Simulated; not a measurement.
# Pb2V2O6, r2SCAN +U: a self-consistent calculation at fixed positions

Program: an electronic-structure code (development build), plane waves with its own PAW datasets. The cell matches entry 4004042 of the Crystallography Open Database, at 1.020 times its volume per atom.

## Input

Lengths are in Å, energies in eV and positions fractional. Keys for the starting density, mixing and convergence are left out.

```yaml
crystal:
  lattice:
    - [3.82886479, 0.0, 4.70748121]
    - [0.0, 3.82886479, 0.0]
    - [3.82886479, 0.0, -4.70748121]
  atoms:
    - { symbol: Pb, position: [0.0, 0.0, 0.0] }
    - { symbol: Pb, position: [0.5, 0.0, 0.5] }
    - { symbol: V, position: [0.0334, 0.5, 0.4666] }
    - { symbol: V, position: [0.5334, 0.5, 0.9666] }
    - { symbol: O, position: [0.3551, 0.5, 0.1449] }
    - { symbol: O, position: [0.8551, 0.5, 0.6449] }
    - { symbol: O, position: [0.09445, 0.0, 0.40555] }
    - { symbol: O, position: [0.59445, 0.0, 0.90555] }
    - { symbol: O, position: [0.34445, 0.5, 0.65555] }
    - { symbol: O, position: [0.84445, 0.5, 0.15555] }
kpoints:
  mp_grid: { grid: [3, 5, 3], shift: [0.0, 0.5, 0.0] }
magnetization:
  spin_polarized: false
scf:
  occupations: { method: fermi_dirac }
hamiltonian:
  pseudopotentials: { kind: paw }
  xc: r2scan
  hubbard:
    projectors: all-electron-ortho-atomic
    sites: [{ species: V, l: d, u_eff: 2.57 }]
total_charge: 2
basis:
  ecutwfc: 500
```

## Result

- Free energy: -33106.4883 eV per cell, -3310.6488 eV per atom (its zero depends on the PAW datasets)
- Energy extrapolated to zero smearing: -33106.4848 eV per cell
- Valence electrons: 88
- k-points at the start of the run: 12
- Spin: not polarised

Electrons near each atom are the smooth valence density's integral over a sphere (radii in Å: Pb 1.40, V 1.40, O 0.95). The spheres may overlap, only waves up to 11 Å⁻¹ are summed, and the values aren't ionic charges.

| Atom | Electrons |
|---|---|
| Pb 1 | 11.75 |
| Pb 2 | 11.75 |
| V 3 | 12.95 |
| V 4 | 12.95 |
| O 5 | 5.60 |
| O 6 | 5.60 |
| O 7 | 5.64 |
| O 8 | 5.64 |
| O 9 | 5.64 |
| O 10 | 5.64 |

Eigenvalues of the Hubbard occupation matrices (for one spin):

- V 3 3d: 0.20 0.29 0.29 0.33 0.36
- V 4 3d: 0.20 0.29 0.29 0.33 0.36

Long-wave Fourier components of the smooth valence density, as its integral over the cell times exp(-iG·r), in electrons:

| h k l | d, Å | Re | Im |
|---|---|---|---|
| 1 0 -1 | 4.707 | -3.44 | 17.7 |
| 0 1 0 | 3.829 | -10.2 | 0.00 |
| 1 0 1 | 3.829 | -10.2 | 0.00 |
| 0 0 2 | 2.970 | 27.2 | -2.03 |
| 1 1 -1 | 2.970 | 27.2 | 2.03 |
| 1 -1 -1 | 2.970 | 27.2 | 2.03 |
| 2 0 0 | 2.970 | 27.2 | 2.03 |
| 1 1 1 | 2.707 | 19.8 | 0.00 |
| 1 -1 1 | 2.707 | 19.8 | 0.00 |
| 2 0 -2 | 2.354 | 3.02 | -23.5 |
| 0 1 2 | 2.347 | 6.30 | 15.4 |
| 0 1 -2 | 2.347 | 6.30 | -15.4 |
| 2 1 0 | 2.347 | 6.30 | -15.4 |
| 2 -1 0 | 2.347 | 6.30 | -15.4 |

This state isn't known to be the ground state.
